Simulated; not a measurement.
# K4Bi2Cd2, a composed functional: a self-consistent calculation at fixed positions

Program: an electronic-structure code (development build), plane waves with its own PAW datasets. The cell is disordered. It was generated, and needn't be a real material.

## Input

Lengths are in Å, energies in eV and positions fractional. Keys for the starting density, mixing and convergence are left out.

```yaml
crystal:
  lattice:
    - [6.442257, 0.992749, -0.10238]
    - [0.608056, 7.916007, 0.223477]
    - [-0.433347, -0.083181, 6.953455]
  atoms:
    - { symbol: K, position: [0.085853, 0.566779, 0.165665] }
    - { symbol: K, position: [0.859018, 0.204716, 0.922279] }
    - { symbol: K, position: [0.768176, 0.020966, 0.420038] }
    - { symbol: K, position: [0.626637, 0.520637, 0.476032] }
    - { symbol: Bi, position: [0.184392, 0.782894, 0.743497] }
    - { symbol: Bi, position: [0.354889, 0.159489, 0.725229] }
    - { symbol: Cd, position: [0.596574, 0.834455, 0.98831] }
    - { symbol: Cd, position: [0.288986, 0.917774, 0.316587] }
kpoints:
  mp_grid: { grid: [3, 3, 3], shift: [0.0, 0.0, 0.5] }
magnetization:
  spin_polarized: false
scf:
  occupations: { method: fermi_dirac }
  lower_state_search: "off"
hamiltonian:
  pseudopotentials: { kind: paw }
  xc: { exchange: { slater: 0.39, rpw86: 0.61 }, correlation: lda }
basis:
  ecutwfc: 420
```

## Result

- Free energy: -47482.8754 eV per cell, -5935.3594 eV per atom (its zero depends on the PAW datasets)
- Energy extrapolated to zero smearing: -47482.8157 eV per cell
- Valence electrons: 106
- k-points at the start of the run: 14
- Spin: not polarised

Electrons near each atom are the smooth valence density's integral over a sphere (radii in Å: K 1.40, Bi 1.40, Cd 1.40). The spheres may overlap, only waves up to 11 Å⁻¹ are summed, and the values aren't ionic charges.

| Atom | Electrons |
|---|---|
| K 1 | 7.82 |
| K 2 | 7.83 |
| K 3 | 7.85 |
| K 4 | 7.81 |
| Bi 5 | 12.82 |
| Bi 6 | 12.83 |
| Cd 7 | 18.68 |
| Cd 8 | 18.69 |

Long-wave Fourier components of the smooth valence density, as its integral over the cell times exp(-iG·r), in electrons:

| h k l | d, Å | Re | Im |
|---|---|---|---|
| 0 1 0 | 7.732 | 30.9 | 22.9 |
| 0 0 1 | 6.942 | 4.67 | 2.88 |
| 1 0 0 | 6.327 | -15.2 | -14.4 |
| 1 1 0 | 5.559 | -2.98 | -16.3 |
| 0 1 1 | 5.245 | 11.3 | 7.74 |
| 0 1 -1 | 5.090 | -9.61 | 8.24 |
| 1 0 -1 | 4.884 | -2.81 | 12.7 |
| 1 0 1 | 4.493 | 1.30 | 8.03 |
| 1 1 -1 | 4.453 | -8.14 | -0.30 |
| 1 -1 0 | 4.426 | -20.2 | -3.40 |
| 1 1 1 | 4.233 | -26.1 | -1.06 |
| 1 -1 -1 | 3.867 | -9.38 | 16.8 |
| 0 2 0 | 3.866 | -2.50 | 10.7 |
| 1 2 0 | 3.696 | 4.59 | -8.37 |

This state isn't known to be the ground state.
